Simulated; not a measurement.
# Nb5Pd4P4, r2SCAN +U: a self-consistent calculation at fixed positions

Program: an electronic-structure code (development build), plane waves with its own PAW datasets. The cell matches entry 6000047 of the Crystallography Open Database, at 1.014 times its volume per atom.

## Input

Lengths are in Å, energies in eV and positions fractional. Keys for the starting density, mixing and convergence are left out.

```yaml
crystal:
  lattice:
    - [0.0, 0.0, 3.654467]
    - [5.177413, -5.177413, 1.827233]
    - [5.177413, 5.177413, -1.827233]
  atoms:
    - { symbol: Nb, position: [0.0, 0.0, 0.0] }
    - { symbol: Nb, position: [0.37722, 0.93317, 0.68761] }
    - { symbol: Nb, position: [0.31039, 0.31239, 0.93317] }
    - { symbol: Nb, position: [0.62278, 0.06683, 0.31239] }
    - { symbol: Nb, position: [0.68961, 0.68761, 0.06683] }
    - { symbol: Pd, position: [0.11385, 0.2915, 0.5192] }
    - { symbol: Pd, position: [0.40535, 0.4808, 0.2915] }
    - { symbol: Pd, position: [0.88615, 0.7085, 0.4808] }
    - { symbol: Pd, position: [0.59465, 0.5192, 0.7085] }
    - { symbol: P, position: [0.2434, 0.8174, 0.3042] }
    - { symbol: P, position: [0.0608, 0.6958, 0.8174] }
    - { symbol: P, position: [0.7566, 0.1826, 0.6958] }
    - { symbol: P, position: [0.9392, 0.3042, 0.1826] }
kpoints:
  mp_grid: { grid: [5, 3, 3], shift: [0.5, 0.5, 0.5] }
magnetization:
  spin_polarized: false
scf:
  occupations: { method: fermi_dirac }
  lower_state_search: "off"
hamiltonian:
  pseudopotentials: { kind: paw }
  xc: r2scan
  hubbard:
    projectors: all-electron-ortho-atomic
    sites: [{ species: Pd, l: d, u_eff: 0.54 }]
basis:
  ecutwfc: 500
```

## Result

- Free energy: -53807.8258 eV per cell, -4139.0635 eV per atom (its zero depends on the PAW datasets)
- Energy extrapolated to zero smearing: -53807.7327 eV per cell
- Valence electrons: 157
- k-points at the start of the run: 23
- Spin: not polarised

Electrons near each atom are the smooth valence density's integral over a sphere (radii in Å: Nb 1.40, Pd 1.40, P 1.39). The spheres may overlap, only waves up to 11 Å⁻¹ are summed, and the values aren't ionic charges.

| Atom | Electrons |
|---|---|
| Nb 1 | 11.54 |
| Nb 2 | 11.34 |
| Nb 3 | 11.34 |
| Nb 4 | 11.34 |
| Nb 5 | 11.34 |
| Pd 6 | 17.69 |
| Pd 7 | 17.69 |
| Pd 8 | 17.69 |
| Pd 9 | 17.69 |
| P 10 | 5.17 |
| P 11 | 5.17 |
| P 12 | 5.17 |
| P 13 | 5.17 |

Eigenvalues of the Hubbard occupation matrices (for one spin):

- Pd 6 4d: 0.90 0.92 0.94 0.94 0.95
- Pd 7 4d: 0.91 0.92 0.94 0.94 0.95
- Pd 8 4d: 0.90 0.92 0.94 0.94 0.95
- Pd 9 4d: 0.91 0.92 0.94 0.94 0.95

Long-wave Fourier components of the smooth valence density, as its integral over the cell times exp(-iG·r), in electrons:

| h k l | d, Å | Re | Im |
|---|---|---|---|
| 0 0 1 | 7.322 | -17.2 | 0.00 |
| 0 1 0 | 7.322 | -17.2 | 0.00 |
| 0 1 -1 | 5.177 | 9.91 | 0.00 |
| 0 1 1 | 5.177 | 9.91 | 0.00 |
| 0 0 2 | 3.661 | 3.25 | 0.00 |
| 0 2 0 | 3.661 | 3.25 | 0.00 |
| 1 1 -1 | 3.446 | -6.57 | 0.00 |
| 1 0 0 | 3.446 | -6.58 | 0.00 |
| 1 0 -1 | 3.446 | -6.57 | 0.00 |
| 1 1 0 | 3.446 | -6.58 | 0.00 |
| 0 1 -2 | 3.275 | 4.11 | 0.00 |
| 0 2 -1 | 3.275 | 13.6 | 0.00 |
| 0 1 2 | 3.275 | 13.6 | 0.00 |
| 0 2 1 | 3.275 | 4.11 | 0.00 |

This state isn't known to be the ground state.
